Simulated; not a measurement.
# Ga2H2Ge2Ca2, a composed functional: a self-consistent calculation at fixed positions

Program: an electronic-structure code (development build), plane waves with its own PAW datasets. The cell is strained, with displaced atoms. It was generated, and needn't be a real material.

## Input

Lengths are in Å, energies in eV and positions fractional. Keys for the starting density, mixing and convergence are left out.

```yaml
crystal:
  lattice:
    - [2.180026, 3.531065, -4.995025]
    - [-2.139851, 3.571906, 0.047962]
    - [1.9933, 3.55133, 4.929457]
  atoms:
    - { symbol: Ga, position: [0.050221, 0.666439, 0.613648] }
    - { symbol: Ga, position: [0.54255, 0.67583, 0.109269] }
    - { symbol: H, position: [0.366195, 0.675657, 0.299087] }
    - { symbol: H, position: [0.871743, 0.655146, 0.796104] }
    - { symbol: Ge, position: [0.458625, 0.333567, 0.878043] }
    - { symbol: Ge, position: [0.948598, 0.33572, 0.373408] }
    - { symbol: Ca, position: [0.007473, 0.993234, 0.003853] }
    - { symbol: Ca, position: [0.499502, 0.000294, 0.502275] }
kpoints:
  mp_grid: { grid: [2, 4, 2], shift: [0, 0, 0] }
magnetization:
  spin_polarized: false
scf:
  occupations: { method: gaussian, width: 0.225 }
hamiltonian:
  pseudopotentials: { kind: paw }
  xc:
    exchange: pbe
    correlation: pbe
    exx: { coeff: 0.196, omega: 0.2 }
basis:
  ecutwfc: 420
```

## Result

The hybrid ran on the mesh above. Its free energy and density were then corrected to a 3×5×3 mesh, by adding the change that a PBE run showed between the two meshes.

- Free energy: -19828.2267 eV per cell, -2478.5283 eV per atom (its zero depends on the PAW datasets)
- Valence electrons: 76
- k-points at the start of the run: 12
- Spin: not polarised

Electrons near each atom are the smooth valence density's integral over a sphere (radii in Å: Ga 1.40, H 0.66, Ge 1.40, Ca 1.40). The spheres may overlap, only waves up to 11 Å⁻¹ are summed, and the values aren't ionic charges.

| Atom | Electrons |
|---|---|
| Ga 1 | 12.19 |
| Ga 2 | 12.20 |
| H 3 | 0.67 |
| H 4 | 0.66 |
| Ge 5 | 13.08 |
| Ge 6 | 13.06 |
| Ca 7 | 8.38 |
| Ca 8 | 8.37 |

Long-wave Fourier components of the smooth valence density, as its integral over the cell times exp(-iG·r), in electrons:

| h k l | d, Å | Re | Im |
|---|---|---|---|
| 1 0 0 | 5.922 | -0.35 | -0.21 |
| 0 0 1 | 5.753 | 0.44 | -0.10 |
| 1 0 -1 | 4.960 | -24.8 | 1.70 |
| 0 1 1 | 3.867 | 0.18 | 0.00 |
| 1 1 0 | 3.807 | 0.41 | -0.27 |
| 0 1 0 | 3.655 | -8.52 | 0.59 |
| 1 0 1 | 3.609 | -9.25 | -1.37 |
| 1 1 1 | 3.556 | -8.60 | -0.74 |
| 2 0 -1 | 3.041 | -0.23 | -0.86 |
| 1 -1 -1 | 2.993 | 12.2 | -2.38 |
| 1 0 -2 | 2.972 | -0.06 | -0.11 |
| 2 0 0 | 2.961 | 42.0 | 1.56 |
| 0 1 2 | 2.895 | 40.9 | -0.32 |
| 1 1 -1 | 2.895 | 40.8 | 0.44 |

This state isn't known to be the ground state.
